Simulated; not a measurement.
# F8K2As2, a composed functional: a self-consistent calculation at fixed positions

Program: an electronic-structure code (development build), plane waves with its own PAW datasets. The cell is a known structure type with other elements put in, at an estimated volume. It was generated, and needn't be a real material.

## Input

Lengths are in Å, energies in eV and positions fractional. Keys for the starting density, mixing and convergence are left out.

```yaml
crystal:
  lattice:
    - [6.392842, 0.0, 0.0]
    - [0.0, 4.721803, 0.0]
    - [-3.072317, 0.0, 7.634914]
  atoms:
    - { symbol: F, position: [0.5457, 0.956, 0.704] }
    - { symbol: F, position: [0.4543, 0.456, 0.296] }
    - { symbol: K, position: [0.09711, 0.7934, 0.78213] }
    - { symbol: K, position: [0.90289, 0.2934, 0.21787] }
    - { symbol: F, position: [0.494, 0.3642, 0.8738] }
    - { symbol: F, position: [0.506, 0.8642, 0.1262] }
    - { symbol: As, position: [0.54168, 0.2912, 0.68915] }
    - { symbol: As, position: [0.45832, 0.7912, 0.31085] }
    - { symbol: F, position: [0.8398, 0.315, 0.8337] }
    - { symbol: F, position: [0.1602, 0.815, 0.1663] }
    - { symbol: F, position: [0.2339, 0.283, 0.5867] }
    - { symbol: F, position: [0.7661, 0.783, 0.4133] }
kpoints:
  mp_grid: { grid: [3, 4, 3], shift: [0.5, 0.5, 0.0] }
magnetization:
  spin_polarized: false
scf:
  occupations: { method: fermi_dirac }
  lower_state_search: "off"
hamiltonian:
  pseudopotentials: { kind: paw }
  xc:
    exchange: { pbe: { weight: 1.0, kappa: 1.228, mu: 0.1454 } }
    correlation: lda
basis:
  ecutwfc: 420
```

## Result

- Free energy: -19290.9944 eV per cell, -1607.5829 eV per atom (its zero depends on the PAW datasets)
- Energy extrapolated to zero smearing: -19290.9944 eV per cell
- Valence electrons: 104
- k-points at the start of the run: 10
- Spin: not polarised

Electrons near each atom are the smooth valence density's integral over a sphere (radii in Å: F 0.96, K 1.40, As 1.40). The spheres may overlap, only waves up to 11 Å⁻¹ are summed, and the values aren't ionic charges.

| Atom | Electrons |
|---|---|
| F 1 | 6.92 |
| F 2 | 6.92 |
| K 3 | 7.77 |
| K 4 | 7.77 |
| F 5 | 6.82 |
| F 6 | 6.82 |
| As 7 | 16.57 |
| As 8 | 16.57 |
| F 9 | 6.77 |
| F 10 | 6.77 |
| F 11 | 6.77 |
| F 12 | 6.77 |

Long-wave Fourier components of the smooth valence density, as the integral over the cell of the density times exp(-iG·r), in electrons:

| h k l | d, Å | Re | Im |
|---|---|---|---|
| 0 0 1 | 7.635 | -6.30 | 0.00 |
| 1 0 0 | 5.931 | -30.5 | 0.00 |
| 1 0 -1 | 5.862 | 12.7 | 0.00 |
| 0 1 1 | 4.016 | 28.3 | -2.42 |
| 0 1 -1 | 4.016 | -28.3 | 2.42 |
| 1 0 1 | 4.014 | 3.22 | 0.00 |
| 1 0 -2 | 3.951 | 24.2 | 0.00 |
| 0 0 2 | 3.817 | -37.6 | 0.00 |
| 1 1 0 | 3.694 | 8.38 | -1.44 |
| 1 -1 0 | 3.694 | -8.38 | -1.44 |
| 1 1 -1 | 3.677 | 39.8 | -5.09 |
| 1 -1 -1 | 3.677 | -39.8 | -5.09 |
| 2 0 -1 | 3.196 | -10.6 | 0.00 |
| 1 1 1 | 3.058 | -10.1 | -4.04 |

This state isn't known to be the ground state.
